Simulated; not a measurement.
# Cs2FeF6Na, r2SCAN: a self-consistent calculation at fixed positions

Program: an electronic-structure code (development build), plane waves with its own PAW datasets. The cell is disordered. It was generated, and needn't be a real material.

## Input

Lengths are in Å, energies in eV and positions fractional. Keys for the starting density, mixing and convergence are left out.

```yaml
crystal:
  lattice:
    - [5.719123, 0.504282, 0.09185]
    - [-0.604506, 5.266596, -0.796876]
    - [0.321723, -1.255199, 6.057698]
  atoms:
    - { symbol: Cs, position: [0.574311, 0.180413, 0.183548] }
    - { symbol: Cs, position: [0.912517, 0.618357, 0.714338] }
    - { symbol: Fe, position: [0.39689, 0.541343, 0.911672] }
    - { symbol: F, position: [0.293154, 0.290099, 0.586734] }
    - { symbol: F, position: [0.008582, 0.173017, 0.852247] }
    - { symbol: F, position: [0.883061, 0.082472, 0.459914] }
    - { symbol: F, position: [0.287389, 0.141621, 0.835306] }
    - { symbol: F, position: [0.107151, 0.057042, 0.587302] }
    - { symbol: F, position: [0.130983, 0.042503, 0.033032] }
    - { symbol: Na, position: [0.430856, 0.810263, 0.519704] }
kpoints:
  mp_grid: { grid: [3, 4, 3], shift: [0.0, 0.0, 0.5] }
magnetization:
  spin_polarized: false
scf:
  occupations: { method: fermi_dirac, width: 0.0283 }
  lower_state_search: "off"
hamiltonian:
  pseudopotentials: { kind: paw }
  xc: r2scan
basis:
  ecutwfc: 500
```

## Result

- Free energy: -22183.5089 eV per cell, -2218.3509 eV per atom (its zero depends on the PAW datasets)
- Energy extrapolated to zero smearing: -22183.4935 eV per cell
- Valence electrons: 85
- k-points at the start of the run: 19
- Spin: not polarised

Electrons near each atom are the smooth valence density's integral over a sphere (radii in Å: Cs 1.40, Fe 1.40, F 0.96, Na 1.40). The spheres may overlap, only waves up to 11 Å⁻¹ are summed, and the values aren't ionic charges.

| Atom | Electrons |
|---|---|
| Cs 1 | 6.73 |
| Cs 2 | 6.74 |
| Fe 3 | 15.15 |
| F 4 | 6.77 |
| F 5 | 6.81 |
| F 6 | 6.69 |
| F 7 | 6.82 |
| F 8 | 6.80 |
| F 9 | 6.70 |
| Na 10 | 8.28 |

Long-wave Fourier components of the smooth valence density, as the integral over the cell of the density times exp(-iG·r), in electrons:

| h k l | d, Å | Re | Im |
|---|---|---|---|
| 0 0 1 | 5.797 | 1.71 | 23.7 |
| 1 0 0 | 5.735 | -1.06 | -23.3 |
| 0 1 0 | 5.021 | 10.9 | -14.8 |
| 0 1 -1 | 4.692 | -12.3 | 3.29 |
| 1 0 1 | 4.166 | 9.64 | -1.81 |
| 1 0 -1 | 3.993 | -19.1 | -11.1 |
| 1 -1 0 | 3.800 | 23.3 | 8.93 |
| 1 1 0 | 3.756 | 11.8 | -11.2 |
| 1 -1 1 | 3.715 | 5.13 | 12.4 |
| 1 1 -1 | 3.554 | 0.10 | 6.71 |
| 0 1 1 | 3.271 | -7.48 | -8.13 |
| 0 1 -2 | 3.006 | 6.24 | 11.7 |
| 0 0 2 | 2.898 | 17.4 | 5.88 |
| 2 0 0 | 2.867 | 7.29 | 15.6 |

This state isn't known to be the ground state. Spin polarisation was switched off, and a magnetic state may lie much lower.
